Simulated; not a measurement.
# B3La3Pt6, r2SCAN: a self-consistent calculation at fixed positions

Program: an electronic-structure code (development build), plane waves with its own PAW datasets. The cell is disordered. It was generated, and needn't be a real material.

## Input

Lengths are in Å, energies in eV and positions fractional. Keys for the starting density, mixing and convergence are left out.

```yaml
crystal:
  lattice:
    - [7.136523, 0.349746, -0.04679]
    - [0.837658, 5.572318, 1.215675]
    - [-0.275351, 0.364068, 6.054325]
  atoms:
    - { symbol: B, position: [0.1141, 0.242372, 0.779454] }
    - { symbol: B, position: [0.664332, 0.836176, 0.71065] }
    - { symbol: B, position: [0.856898, 0.702164, 0.534061] }
    - { symbol: La, position: [0.282312, 0.821329, 0.563392] }
    - { symbol: La, position: [0.626725, 0.388116, 0.944773] }
    - { symbol: La, position: [0.822486, 0.20898, 0.500272] }
    - { symbol: Pt, position: [0.971962, 0.741857, 0.871769] }
    - { symbol: Pt, position: [0.35832, 0.789306, 0.076637] }
    - { symbol: Pt, position: [0.064451, 0.565754, 0.304364] }
    - { symbol: Pt, position: [0.002699, 0.033473, 0.121333] }
    - { symbol: Pt, position: [0.390797, 0.29364, 0.567323] }
    - { symbol: Pt, position: [0.282776, 0.246035, 0.15504] }
kpoints:
  mp_grid: { grid: [3, 4, 3], shift: [0.0, 0.0, 0.5] }
magnetization:
  spin_polarized: false
scf:
  occupations: { method: fermi_dirac, width: 0.1158 }
  lower_state_search: "off"
hamiltonian:
  pseudopotentials: { kind: paw }
  xc: r2scan
basis:
  ecutwfc: 500
```

## Result

- Free energy: -94485.1458 eV per cell, -7873.7621 eV per atom (its zero depends on the PAW datasets)
- Energy extrapolated to zero smearing: -94484.9979 eV per cell
- Valence electrons: 150
- k-points at the start of the run: 19
- Spin: not polarised

Electrons near each atom are the smooth valence density's integral over a sphere (radii in Å: B 1.15, La 1.40, Pt 1.40). The spheres may overlap, only waves up to 11 Å⁻¹ are summed, and the values aren't ionic charges.

| Atom | Electrons |
|---|---|
| B 1 | 2.33 |
| B 2 | 2.57 |
| B 3 | 2.57 |
| La 4 | 8.32 |
| La 5 | 8.29 |
| La 6 | 8.37 |
| Pt 7 | 17.17 |
| Pt 8 | 16.94 |
| Pt 9 | 17.24 |
| Pt 10 | 17.23 |
| Pt 11 | 17.05 |
| Pt 12 | 17.12 |

Long-wave Fourier components of the smooth valence density, as the integral over the cell of the density times exp(-iG·r), in electrons:

| h k l | d, Å | Re | Im |
|---|---|---|---|
| 1 0 0 | 6.975 | 19.2 | -34.6 |
| 0 0 1 | 5.828 | 14.7 | -16.8 |
| 0 1 0 | 5.438 | 0.32 | -0.44 |
| 1 1 0 | 4.810 | 3.38 | 18.7 |
| 1 0 -1 | 4.721 | 29.8 | 7.86 |
| 0 1 1 | 4.672 | 4.18 | 15.9 |
| 1 0 1 | 4.259 | -10.5 | -14.8 |
| 1 1 1 | 4.071 | 4.99 | -9.96 |
| 1 -1 0 | 3.907 | 6.84 | -17.5 |
| 1 -1 -1 | 3.717 | -3.84 | -7.46 |
| 0 1 -1 | 3.520 | 18.0 | 15.9 |
| 2 0 0 | 3.488 | 12.4 | 23.7 |
| 1 1 -1 | 3.431 | 18.5 | -14.5 |
| 2 1 0 | 3.266 | 0.53 | 26.4 |

This state isn't known to be the ground state.
